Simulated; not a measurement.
# ZnF6Sn, PBE: a self-consistent calculation at fixed positions

Program: an electronic-structure code (development build), plane waves with its own PAW datasets. The cell is strained, with displaced atoms. It was generated, and needn't be a real material.

## Input

Lengths are in Å, energies in eV and positions fractional. Keys for the starting density, mixing and convergence are left out.

```yaml
crystal:
  lattice:
    - [5.170157, -0.006183, -0.008297]
    - [-2.590433, 4.490858, 0.017414]
    - [-2.594181, 1.512523, 4.685573]
  atoms:
    - { symbol: Zn, position: [0.435042, 0.454674, 0.496437] }
    - { symbol: F, position: [0.41116, 0.929281, 0.259539] }
    - { symbol: F, position: [0.060425, 0.208152, 0.278425] }
    - { symbol: F, position: [0.8341, 0.608835, 0.264276] }
    - { symbol: F, position: [0.563215, 0.009978, 0.726367] }
    - { symbol: F, position: [0.963777, 0.743672, 0.766208] }
    - { symbol: F, position: [0.20854, 0.454954, 0.748423] }
    - { symbol: Sn, position: [0.010968, 0.989012, 0.962468] }
kpoints:
  mp_grid: { grid: [4, 4, 4], shift: [0.5, 0.5, 0.0] }
magnetization:
  spin_polarized: false
scf:
  occupations: { method: cold, width: 0.2624 }
  lower_state_search: "off"
hamiltonian:
  pseudopotentials: { kind: paw }
  xc: pbe
basis:
  ecutwfc: 420
```

## Result

- Free energy: -14193.8804 eV per cell, -1774.2351 eV per atom (its zero depends on the PAW datasets)
- Energy extrapolated to zero smearing: -14193.8804 eV per cell
- Valence electrons: 68
- k-points at the start of the run: 32
- Spin: not polarised

Electrons near each atom are the smooth valence density's integral over a sphere (radii in Å: Zn 1.40, F 0.96, Sn 1.40). The spheres may overlap, only waves up to 11 Å⁻¹ are summed, and the values aren't ionic charges.

| Atom | Electrons |
|---|---|
| Zn 1 | 10.92 |
| F 2 | 6.69 |
| F 3 | 6.67 |
| F 4 | 6.68 |
| F 5 | 6.65 |
| F 6 | 6.72 |
| F 7 | 6.65 |
| Sn 8 | 12.52 |

Long-wave Fourier components of the smooth valence density, as the integral over the cell of the density times exp(-iG·r), in electrons:

| h k l | d, Å | Re | Im |
|---|---|---|---|
| 0 0 1 | 4.677 | -2.14 | 2.11 |
| 1 -1 -1 | 4.279 | 4.52 | -2.89 |
| 0 1 0 | 4.267 | 3.21 | 2.72 |
| 1 0 0 | 4.264 | 6.81 | -6.90 |
| 0 1 1 | 3.790 | 13.3 | 4.49 |
| 1 0 -1 | 3.773 | 15.8 | 2.24 |
| 1 -1 0 | 3.769 | 12.4 | 0.11 |
| 1 -1 -2 | 2.771 | 18.0 | -6.04 |
| 1 0 1 | 2.761 | 16.6 | 3.25 |
| 0 1 -1 | 2.756 | 16.9 | 3.96 |
| 1 -2 -1 | 2.592 | 2.37 | -6.00 |
| 1 1 0 | 2.587 | -3.35 | 5.37 |
| 2 -1 -1 | 2.585 | 0.78 | 2.46 |
| 0 1 2 | 2.386 | -3.20 | -3.67 |

This state isn't known to be the ground state.
